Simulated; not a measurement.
# Sr2W2I2, PBE: a self-consistent calculation at fixed positions

Program: an electronic-structure code (development build), plane waves with its own PAW datasets. The cell is a known structure type with other elements put in, at an estimated volume. It was generated, and needn't be a real material.

## Input

Lengths are in Å, energies in eV and positions fractional. Keys for the starting density, mixing and convergence are left out.

```yaml
crystal:
  lattice:
    - [4.520933, 0.0, 0.0]
    - [0.0, 4.520933, 0.0]
    - [0.0, 0.0, 8.739849]
  atoms:
    - { symbol: Sr, position: [0.0, 0.5, 0.2] }
    - { symbol: Sr, position: [0.5, 0.0, 0.8] }
    - { symbol: W, position: [0.0, 0.0, 0.0] }
    - { symbol: W, position: [0.5, 0.5, 0.0] }
    - { symbol: I, position: [0.0, 0.5, 0.7] }
    - { symbol: I, position: [0.5, 0.0, 0.3] }
kpoints:
  mp_grid: { grid: [4, 4, 2], shift: [0.0, 0.0, 0.0] }
magnetization:
  spin_polarized: false
scf:
  occupations: { method: fermi_dirac, width: 0.0276 }
  lower_state_search: "off"
hamiltonian:
  pseudopotentials: { kind: paw }
  xc: pbe
basis:
  ecutwfc: 420
```

## Result

- Free energy: -42876.0444 eV per cell, -7146.0074 eV per atom (its zero depends on the PAW datasets)
- Energy extrapolated to zero smearing: -42876.0268 eV per cell
- Valence electrons: 82
- k-points at the start of the run: 12
- Spin: not polarised

Electrons near each atom are the smooth valence density's integral over a sphere (radii in Å: Sr 1.40, W 1.40, I 1.40). The spheres may overlap, only waves up to 11 Å⁻¹ are summed, and the values aren't ionic charges.

| Atom | Electrons |
|---|---|
| Sr 1 | 8.38 |
| Sr 2 | 8.38 |
| W 3 | 12.31 |
| W 4 | 12.31 |
| I 5 | 15.09 |
| I 6 | 15.09 |

Long-wave Fourier components of the smooth valence density, as its integral over the cell times exp(-iG·r), in electrons:

| h k l | d, Å | Re | Im |
|---|---|---|---|
| 0 0 1 | 8.740 | 21.6 | 0.00 |
| 0 0 2 | 4.370 | -11.3 | 0.00 |
| 0 1 1 | 4.016 | 0.00 | -11.8 |
| 0 1 -1 | 4.016 | 0.00 | 11.8 |
| 1 0 1 | 4.016 | 0.00 | 11.8 |
| 1 0 -1 | 4.016 | 0.00 | -11.8 |
| 1 1 0 | 3.197 | -15.6 | 0.00 |
| 1 -1 0 | 3.197 | -15.6 | 0.00 |
| 0 1 2 | 3.142 | 0.00 | 18.2 |
| 0 1 -2 | 3.142 | 0.00 | -18.2 |
| 1 0 2 | 3.142 | 0.00 | -18.2 |
| 1 0 -2 | 3.142 | 0.00 | 18.2 |
| 1 1 1 | 3.002 | 17.9 | 0.00 |
| 1 1 -1 | 3.002 | 17.9 | 0.00 |

This state isn't known to be the ground state.
